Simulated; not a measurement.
# Tl2HgSnSe4, r2SCAN: a self-consistent calculation at fixed positions

Program: an electronic-structure code (development build), plane waves with its own PAW datasets. The cell is a known structure type with other elements put in, then strained and with its atoms displaced. It was generated, and needn't be a real material.

## Input

Lengths are in Å, energies in eV and positions fractional. Keys for the starting density, mixing and convergence are left out.

```yaml
crystal:
  lattice:
    - [-4.011998, 4.04285, 3.450172]
    - [4.023166, -4.01667, 3.432559]
    - [3.998066, 4.002738, -3.419456]
  atoms:
    - { symbol: Tl, position: [0.48226, 0.988039, 0.500018] }
    - { symbol: Tl, position: [0.006474, 0.503833, 0.50032] }
    - { symbol: Hg, position: [0.495196, 0.524889, 0.003766] }
    - { symbol: Sn, position: [0.000157, 0.998347, 0.994192] }
    - { symbol: Se, position: [0.427118, 0.443233, 0.375164] }
    - { symbol: Se, position: [0.541704, 0.920954, 0.996914] }
    - { symbol: Se, position: [0.070675, 0.056891, 0.655081] }
    - { symbol: Se, position: [0.97596, 0.596302, 0.019626] }
kpoints:
  mp_grid: { grid: [4, 4, 3], shift: [0.5, 0.0, 0.0] }
magnetization:
  spin_polarized: false
scf:
  occupations: { method: fermi_dirac }
  lower_state_search: "off"
hamiltonian:
  pseudopotentials: { kind: paw }
  xc: r2scan
basis:
  ecutwfc: 500
```

## Result

- Free energy: -64698.9791 eV per cell, -8087.3724 eV per atom (its zero depends on the PAW datasets)
- Energy extrapolated to zero smearing: -64698.9761 eV per cell
- Valence electrons: 124
- k-points at the start of the run: 24
- Spin: not polarised

Electrons near each atom are the smooth valence density's integral over a sphere (radii in Å: Tl 1.40, Hg 1.40, Sn 1.40, Se 1.40). The spheres may overlap, only waves up to 11 Å⁻¹ are summed, and the values aren't ionic charges.

| Atom | Electrons |
|---|---|
| Tl 1 | 11.19 |
| Tl 2 | 11.18 |
| Hg 3 | 18.56 |
| Sn 4 | 12.10 |
| Se 5 | 14.92 |
| Se 6 | 14.94 |
| Se 7 | 15.01 |
| Se 8 | 14.93 |

Long-wave Fourier components of the smooth valence density, as the integral over the cell of the density times exp(-iG·r), in electrons:

| h k l | d, Å | Re | Im |
|---|---|---|---|
| 1 -1 0 | 5.690 | 15.0 | 3.08 |
| 0 0 1 | 5.670 | 17.9 | 0.27 |
| 1 0 0 | 5.250 | -5.19 | -8.50 |
| 0 1 0 | 5.232 | -4.71 | 8.56 |
| 1 0 -1 | 5.215 | -4.45 | -3.67 |
| 0 1 -1 | 5.210 | -4.14 | -0.03 |
| 1 -1 1 | 4.023 | 8.67 | 5.11 |
| 1 -1 -1 | 4.011 | 7.35 | 0.17 |
| 1 1 -1 | 3.441 | -8.00 | -1.80 |
| 2 -1 0 | 3.198 | -5.26 | -31.9 |
| 1 0 1 | 3.194 | -2.37 | 26.3 |
| 0 1 1 | 3.187 | -0.95 | 36.5 |
| 2 -1 -1 | 3.187 | -3.49 | -31.9 |
| 1 -2 0 | 3.185 | -5.07 | 23.5 |

This state isn't known to be the ground state.
